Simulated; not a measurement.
# Eu2La2, PBEsol with spin-orbit coupling: a self-consistent calculation at fixed positions

Program: an electronic-structure code (development build), plane waves with its own PAW datasets. The cell is a known structure type with other elements put in, at an estimated volume. It was generated, and needn't be a real material.

## Input

Lengths are in Å, energies in eV and positions fractional. Keys for the starting density, mixing and convergence are left out.

```yaml
crystal:
  lattice:
    - [8.81292261, 0.0, 0.0]
    - [0.0, 4.40646131, 0.0]
    - [0.0, 0.0, 4.40646131]
  atoms:
    - { symbol: Eu, position: [0.25, 0.5, 0.5], spin: 7, spin_axis: [0.0, 0.0, 1.0] }
    - { symbol: Eu, position: [0.75, 0.5, 0.5], spin: -7, spin_axis: [0.0, 0.0, 1.0] }
    - { symbol: La, position: [0.0, 0.0, 0.0] }
    - { symbol: La, position: [0.5, 0.0, 0.0] }
kpoints:
  mp_grid: { grid: [2, 4, 4], shift: [0.0, 0.5, 0.5] }
magnetization:
  noncollinear: true
  spin_orbit: true
scf:
  occupations: { method: fermi_dirac }
hamiltonian:
  pseudopotentials: { kind: paw_fr }
  xc: pbesol
basis:
  ecutwfc: 420
```

## Result

- Free energy: -29679.4646 eV per cell, -7419.8661 eV per atom (its zero depends on the PAW datasets)
- Energy extrapolated to zero smearing: -29679.3103 eV per cell
- Valence electrons: 56
- k-points at the start of the run: 8
- Spin: spinor wavefunctions
- Total spin moment of the cell: about (0.0, 0.0, 0.0) μB

Electrons near each atom are the smooth valence density's integral over a sphere (radii in Å: Eu 1.40, La 1.40). The spheres may overlap, only waves up to 11 Å⁻¹ are summed, and the values aren't ionic charges. The spin moments are the program's own, under a smooth weight round each atom that overlaps its neighbours', so an atom can show some of a neighbour's spin and they needn't add up to the total.

| Atom | Electrons | Spin moment (x, y, z), μB |
|---|---|---|
| Eu 1 | 14.75 | 0.00, 0.00, 6.40 |
| Eu 2 | 14.75 | 0.00, 0.00, -6.40 |
| La 3 | 8.15 | 0.00, 0.00, 0.00 |
| La 4 | 8.15 | 0.00, 0.00, 0.00 |

Long-wave Fourier components of the smooth valence density, as its integral over the cell times exp(-iG·r), in electrons:

| h k l | d, Å | Re | Im |
|---|---|---|---|
| 0 0 1 | 4.407 | -12.2 | 0.00 |
| 0 1 0 | 4.407 | -12.2 | 0.00 |
| 2 0 0 | 4.407 | -12.2 | 0.00 |
| 0 1 1 | 3.116 | 28.3 | 0.00 |
| 0 1 -1 | 3.116 | 28.3 | 0.00 |
| 2 0 1 | 3.116 | 28.3 | 0.00 |
| 2 0 -1 | 3.116 | 28.3 | 0.00 |
| 2 1 0 | 3.116 | 28.3 | 0.00 |
| 2 -1 0 | 3.116 | 28.3 | 0.00 |
| 2 1 1 | 2.544 | -10.8 | 0.00 |
| 2 1 -1 | 2.544 | -10.8 | 0.00 |
| 2 -1 1 | 2.544 | -10.8 | 0.00 |
| 2 -1 -1 | 2.544 | -10.8 | 0.00 |
| 0 0 2 | 2.203 | 18.2 | 0.00 |

This state isn't known to be the ground state.
